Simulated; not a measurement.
# N5P3, PBE0: a self-consistent calculation at fixed positions

Program: an electronic-structure code (development build), plane waves with its own PAW datasets. The cell is strained, with displaced atoms. It was generated, and needn't be a real material.

## Input

Lengths are in Å, energies in eV and positions fractional. Keys for the starting density, mixing and convergence are left out.

```yaml
crystal:
  lattice:
    - [-0.006558, 2.554834, 0.005859]
    - [-0.000784, 0.009865, 4.288173]
    - [6.248417, 1.256333, -2.142303]
  atoms:
    - { symbol: "N", position: [0.115856, 0.966261, 0.789395] }
    - { symbol: "N", position: [0.886125, 0.183674, 0.206591] }
    - { symbol: "N", position: [0.513374, 0.517271, 0.003125] }
    - { symbol: P, position: [0.691301, 0.779484, 0.638542] }
    - { symbol: P, position: [0.321447, 0.134472, 0.363005] }
    - { symbol: P, position: [0.005688, 0.304507, 0.997987] }
    - { symbol: "N", position: [0.767034, 0.94555, 0.455284] }
    - { symbol: "N", position: [0.222392, 0.48383, 0.550566] }
kpoints:
  mp_grid: { grid: [5, 3, 2], shift: [0, 0, 0] }
magnetization:
  spin_polarized: false
scf:
  occupations: { method: gaussian, width: 0.0105 }
hamiltonian:
  pseudopotentials: { kind: paw }
  xc: pbe0
basis:
  ecutwfc: 420
```

## Result

The hybrid ran on the mesh above. Its free energy and density were then corrected to a 7×5×3 mesh, by adding the change that a PBE run showed between the two meshes.

- Free energy: -4189.9065 eV per cell, -523.7383 eV per atom (its zero depends on the PAW datasets)
- Valence electrons: 40
- k-points at the start of the run: 16
- Spin: not polarised

Electrons near each atom are the smooth valence density's integral over a sphere (radii in Å: N 1.02, P 1.39). The spheres may overlap, only waves up to 11 Å⁻¹ are summed, and the values aren't ionic charges.

| Atom | Electrons |
|---|---|
| N 1 | 5.66 |
| N 2 | 5.60 |
| N 3 | 5.50 |
| P 4 | 8.17 |
| P 5 | 8.05 |
| P 6 | 8.35 |
| N 7 | 5.60 |
| N 8 | 5.54 |

Long-wave Fourier components of the smooth valence density, as its integral over the cell times exp(-iG·r), in electrons:

| h k l | d, Å | Re | Im |
|---|---|---|---|
| 0 0 1 | 6.251 | -2.94 | 0.17 |
| 0 1 -1 | 4.057 | 2.44 | -3.13 |
| 0 1 0 | 4.056 | 2.56 | -3.29 |
| 0 0 2 | 3.126 | 4.49 | -0.49 |
| 0 1 -2 | 2.989 | -8.23 | -3.87 |
| 0 1 1 | 2.988 | -8.83 | -3.27 |
| 1 0 0 | 2.506 | 2.63 | 0.27 |
| 1 0 1 | 2.501 | 3.15 | 0.38 |
| 1 1 0 | 2.199 | 4.43 | 1.39 |
| 1 -1 1 | 2.190 | 4.72 | -1.84 |
| 1 0 -1 | 2.183 | -5.26 | 0.03 |
| 1 0 2 | 2.173 | -4.68 | 0.24 |
| 0 1 -3 | 2.160 | -7.04 | 5.59 |
| 0 1 2 | 2.160 | -6.76 | 5.35 |

This state isn't known to be the ground state.
